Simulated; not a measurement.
# Ba4Si4N8, a composed functional: a self-consistent calculation at fixed positions

Program: an electronic-structure code (development build), plane waves with its own PAW datasets. The cell is strained, with displaced atoms. It was generated, and needn't be a real material.

## Input

Lengths are in Å, energies in eV and positions fractional. Keys for the starting density, mixing and convergence are left out.

```yaml
crystal:
  lattice:
    - [5.644153, -0.036407, 0.152903]
    - [2.858975, -5.742958, 0.143841]
    - [-0.206934, 0.089988, -7.583109]
  atoms:
    - { symbol: Ba, position: [0.297822, 0.344224, 0.951151] }
    - { symbol: Ba, position: [0.128549, 0.663952, 0.437754] }
    - { symbol: Ba, position: [0.650233, 0.652766, 0.055497] }
    - { symbol: Ba, position: [0.857618, 0.311064, 0.556677] }
    - { symbol: Si, position: [0.088083, 0.874267, 0.863169] }
    - { symbol: Si, position: [0.434192, 0.086802, 0.372463] }
    - { symbol: Si, position: [0.972227, 0.077968, 0.136991] }
    - { symbol: Si, position: [0.553648, 0.879125, 0.634847] }
    - { symbol: "N", position: [0.393708, 0.198064, 0.596179] }
    - { symbol: "N", position: [0.110642, 0.798337, 0.07393] }
    - { symbol: "N", position: [0.620108, 0.768282, 0.426681] }
    - { symbol: "N", position: [0.89961, 0.209079, 0.929949] }
    - { symbol: "N", position: [0.334597, 0.805989, 0.752605] }
    - { symbol: "N", position: [0.159334, 0.196296, 0.253985] }
    - { symbol: "N", position: [0.627668, 0.179142, 0.258973] }
    - { symbol: "N", position: [0.884589, 0.816591, 0.738446] }
kpoints:
  mp_grid: { grid: [4, 3, 3], shift: [0.5, 0.0, 0.5] }
magnetization:
  spin_polarized: false
scf:
  occupations: { method: fermi_dirac }
  lower_state_search: "off"
hamiltonian:
  pseudopotentials: { kind: paw }
  xc:
    exchange: { pbe: { weight: 1.0, kappa: 0.651, mu: 0.1582 } }
    correlation: pbe
basis:
  ecutwfc: 420
```

## Result

- Free energy: -29093.9021 eV per cell, -1818.3689 eV per atom (its zero depends on the PAW datasets)
- Energy extrapolated to zero smearing: -29093.9021 eV per cell
- Valence electrons: 96
- k-points at the start of the run: 18
- Spin: not polarised

Electrons near each atom are the smooth valence density's integral over a sphere (radii in Å: Ba 1.40, Si 1.40, N 1.02). The spheres may overlap, only waves up to 11 Å⁻¹ are summed, and the values aren't ionic charges.

| Atom | Electrons |
|---|---|
| Ba 1 | 7.44 |
| Ba 2 | 7.44 |
| Ba 3 | 7.43 |
| Ba 4 | 7.42 |
| Si 5 | 6.70 |
| Si 6 | 5.81 |
| Si 7 | 5.53 |
| Si 8 | 5.30 |
| N 9 | 4.99 |
| N 10 | 5.25 |
| N 11 | 5.08 |
| N 12 | 4.98 |
| N 13 | 5.22 |
| N 14 | 5.19 |
| N 15 | 4.91 |
| N 16 | 5.11 |

Long-wave Fourier components of the smooth valence density, as the integral over the cell of the density times exp(-iG·r), in electrons:

| h k l | d, Å | Re | Im |
|---|---|---|---|
| 0 0 1 | 7.573 | -0.20 | 0.03 |
| 0 1 0 | 5.723 | 5.79 | 0.57 |
| 1 1 0 | 5.082 | -0.86 | -0.60 |
| 1 0 0 | 5.034 | 3.47 | -2.96 |
| 0 1 -1 | 4.618 | 3.83 | -0.58 |
| 0 1 1 | 4.516 | -6.23 | 0.50 |
| 1 1 -1 | 4.340 | 8.40 | -3.20 |
| 1 0 -1 | 4.268 | 4.05 | -3.85 |
| 1 0 1 | 4.120 | 5.90 | -1.11 |
| 1 1 1 | 4.109 | 8.42 | 0.56 |
| 0 0 2 | 3.787 | 6.87 | -0.48 |
| 0 1 -2 | 3.192 | -9.52 | 1.33 |
| 1 2 0 | 3.178 | 0.42 | 3.61 |
| 1 -1 0 | 3.143 | 0.55 | -0.63 |

This state isn't known to be the ground state.
